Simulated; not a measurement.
# Sb2As2H2, PBE: a self-consistent calculation at fixed positions

Program: an electronic-structure code (development build), plane waves with its own PAW datasets. The cell is a known structure type with other elements put in, at an estimated volume. It was generated, and needn't be a real material.

## Input

Lengths are in Å, energies in eV and positions fractional. Keys for the starting density, mixing and convergence are left out.

```yaml
crystal:
  lattice:
    - [6.144022, 0.0, 0.0]
    - [0.332053, 4.84144, 3.190866]
    - [-0.956227, -0.824386, 3.190866]
  atoms:
    - { symbol: Sb, position: [0.75337, 0.51507, 0.61913] }
    - { symbol: Sb, position: [0.24663, 0.48493, 0.38087] }
    - { symbol: As, position: [0.09445, 0.25352, 0.92048] }
    - { symbol: As, position: [0.90555, 0.74648, 0.07952] }
    - { symbol: H, position: [0.63647, 0.20036, 0.21804] }
    - { symbol: H, position: [0.36353, 0.79964, 0.78196] }
kpoints:
  mp_grid: { grid: [3, 4, 6], shift: [0.5, 0.0, 0.5] }
magnetization:
  spin_polarized: false
scf:
  occupations: { method: gaussian, width: 0.0879 }
  lower_state_search: "off"
hamiltonian:
  pseudopotentials: { kind: paw }
  xc: pbe
basis:
  ecutwfc: 420
```

## Result

- Free energy: -22705.1548 eV per cell, -3784.1925 eV per atom (its zero depends on the PAW datasets)
- Energy extrapolated to zero smearing: -22705.1520 eV per cell
- Valence electrons: 62
- k-points at the start of the run: 36
- Spin: not polarised

Electrons near each atom are the smooth valence density's integral over a sphere (radii in Å: Sb 1.40, As 1.40, H 0.66). The spheres may overlap, only waves up to 11 Å⁻¹ are summed, and the values aren't ionic charges.

| Atom | Electrons |
|---|---|
| Sb 1 | 13.51 |
| Sb 2 | 13.51 |
| As 3 | 14.58 |
| As 4 | 14.58 |
| H 5 | 0.52 |
| H 6 | 0.52 |

Long-wave Fourier components of the smooth valence density, as its integral over the cell times exp(-iG·r), in electrons:

| h k l | d, Å | Re | Im |
|---|---|---|---|
| 1 0 0 | 5.832 | 21.3 | 0.00 |
| 0 1 0 | 5.486 | -24.6 | 0.00 |
| 1 1 0 | 4.338 | -15.7 | 0.00 |
| 1 -1 0 | 3.724 | 12.3 | 0.00 |
| 1 0 -1 | 3.191 | 20.7 | 0.00 |
| 0 1 1 | 3.191 | 20.7 | 0.00 |
| 0 0 1 | 3.118 | 5.06 | 0.00 |
| 1 -1 -1 | 3.115 | 5.06 | 0.00 |
| 2 0 0 | 2.916 | -10.1 | 0.00 |
| 2 1 0 | 2.754 | -2.91 | 0.00 |
| 0 2 0 | 2.743 | -3.65 | 0.00 |
| 1 2 0 | 2.641 | -10.2 | 0.00 |
| 1 1 1 | 2.563 | 10.7 | 0.00 |
| 2 0 -1 | 2.562 | 10.7 | 0.00 |

This state isn't known to be the ground state.
